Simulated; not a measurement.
# ThN, HSE06: a self-consistent calculation at fixed positions

Program: an electronic-structure code (development build), plane waves with its own PAW datasets. The cell is a known structure type with other elements put in, then strained and with its atoms displaced. It was generated, and needn't be a real material.

## Input

Lengths are in Å, energies in eV and positions fractional. Keys for the starting density, mixing and convergence are left out.

```yaml
crystal:
  lattice:
    - [0.005479, 2.531498, 2.529357]
    - [2.541073, 0.00049, 2.534347]
    - [2.547859, 2.543273, -0.006296]
  atoms:
    - { symbol: Th, position: [0.950904, 0.994872, 0.153759] }
    - { symbol: "N", position: [0.506857, 0.46778, 0.515114] }
kpoints:
  mp_grid: { grid: [4, 4, 4], shift: [0, 0, 0] }
magnetization:
  spin_polarized: false
scf:
  occupations: { method: fermi_dirac }
hamiltonian:
  pseudopotentials: { kind: paw }
  xc: hse06
basis:
  ecutwfc: 420
```

## Result

The hybrid ran on the mesh above. Its free energy and density were then corrected to a 6×6×6 mesh, by adding the change that a PBE run showed between the two meshes.

- Free energy: -13622.0945 eV per cell, -6811.0472 eV per atom (its zero depends on the PAW datasets)
- Valence electrons: 17
- k-points at the start of the run: 36
- Spin: not polarised

Electrons near each atom are the smooth valence density's integral over a sphere (radii in Å: Th 1.40, N 1.02). The spheres may overlap, only waves up to 11 Å⁻¹ are summed, and the values aren't ionic charges.

| Atom | Electrons |
|---|---|
| Th 1 | 8.86 |
| N 2 | 5.05 |

Long-wave Fourier components of the smooth valence density, as its integral over the cell times exp(-iG·r), in electrons:

| h k l | d, Å | Re | Im |
|---|---|---|---|
| 0 0 1 | 2.940 | -1.35 | -2.74 |
| 1 1 1 | 2.930 | -0.47 | -2.40 |
| 0 1 0 | 2.930 | 0.29 | -0.59 |
| 1 0 0 | 2.922 | 0.04 | 1.28 |
| 0 1 1 | 2.542 | 4.52 | -1.72 |
| 1 0 1 | 2.537 | 5.03 | -1.97 |
| 1 1 0 | 2.535 | 5.36 | 1.32 |
| 1 1 2 | 1.800 | 1.68 | -0.47 |
| 0 1 -1 | 1.797 | 1.87 | 0.87 |
| 1 0 -1 | 1.795 | 1.80 | 0.48 |
| 1 2 1 | 1.794 | 1.96 | 0.22 |
| 1 -1 0 | 1.791 | 1.97 | -0.30 |
| 2 1 1 | 1.789 | 2.08 | -0.09 |
| 0 1 2 | 1.535 | -1.00 | 0.03 |

This state isn't known to be the ground state.
